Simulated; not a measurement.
# As2Te4Sn, PBE: a self-consistent calculation at fixed positions

Program: an electronic-structure code (development build), plane waves with its own PAW datasets. The cell is a known structure type with other elements put in, then strained and with its atoms displaced. It was generated, and needn't be a real material.

## Input

Lengths are in Å, energies in eV and positions fractional. Keys for the starting density, mixing and convergence are left out.

```yaml
crystal:
  lattice:
    - [4.290097, -0.003556, 0.002114]
    - [-2.148128, 3.720444, 0.00184]
    - [-2.139257, 1.25212, 13.86051]
  atoms:
    - { symbol: As, position: [0.434986, 0.54376, 0.303991] }
    - { symbol: As, position: [0.586071, 0.468841, 0.695124] }
    - { symbol: Te, position: [0.148339, 0.868033, 0.434614] }
    - { symbol: Te, position: [0.867678, 0.161751, 0.566799] }
    - { symbol: Sn, position: [0.019954, 0.019313, 0.001411] }
    - { symbol: Te, position: [0.28532, 0.716211, 0.8489] }
    - { symbol: Te, position: [0.768747, 0.297333, 0.154552] }
kpoints:
  mp_grid: { grid: [5, 5, 2], shift: [0.5, 0.5, 0.5] }
magnetization:
  spin_polarized: false
scf:
  occupations: { method: fermi_dirac }
  lower_state_search: "off"
hamiltonian:
  pseudopotentials: { kind: paw }
  xc: pbe
basis:
  ecutwfc: 420
```

## Result

- Free energy: -43655.7256 eV per cell, -6236.5322 eV per atom (its zero depends on the PAW datasets)
- Energy extrapolated to zero smearing: -43655.6935 eV per cell
- Valence electrons: 108
- k-points at the start of the run: 25
- Spin: not polarised

Electrons near each atom are the smooth valence density's integral over a sphere (radii in Å: As 1.40, Te 1.40, Sn 1.40). The spheres may overlap, only waves up to 11 Å⁻¹ are summed, and the values aren't ionic charges.

| Atom | Electrons |
|---|---|
| As 1 | 13.57 |
| As 2 | 13.57 |
| Te 3 | 13.97 |
| Te 4 | 13.97 |
| Sn 5 | 11.99 |
| Te 6 | 13.96 |
| Te 7 | 13.97 |

Long-wave Fourier components of the smooth valence density, as its integral over the cell times exp(-iG·r), in electrons:

| h k l | d, Å | Re | Im |
|---|---|---|---|
| 0 0 1 | 13.861 | -6.85 | -0.21 |
| 0 0 2 | 6.930 | 0.44 | -0.28 |
| 0 0 3 | 4.620 | -0.18 | 0.78 |
| 1 -1 -1 | 3.704 | -3.32 | 2.00 |
| 0 1 0 | 3.703 | -4.79 | -1.26 |
| 1 0 0 | 3.699 | 2.23 | -0.37 |
| 0 1 1 | 3.662 | -3.88 | -0.09 |
| 1 -1 0 | 3.661 | 0.66 | 1.93 |
| 1 0 -1 | 3.655 | 1.44 | 0.99 |
| 1 -1 -2 | 3.501 | -0.30 | -2.07 |
| 0 1 -1 | 3.500 | 6.67 | 0.09 |
| 1 0 1 | 3.499 | 3.76 | -2.99 |
| 0 0 4 | 3.465 | -4.69 | 0.47 |
| 0 1 2 | 3.397 | 1.09 | -0.20 |

This state isn't known to be the ground state.
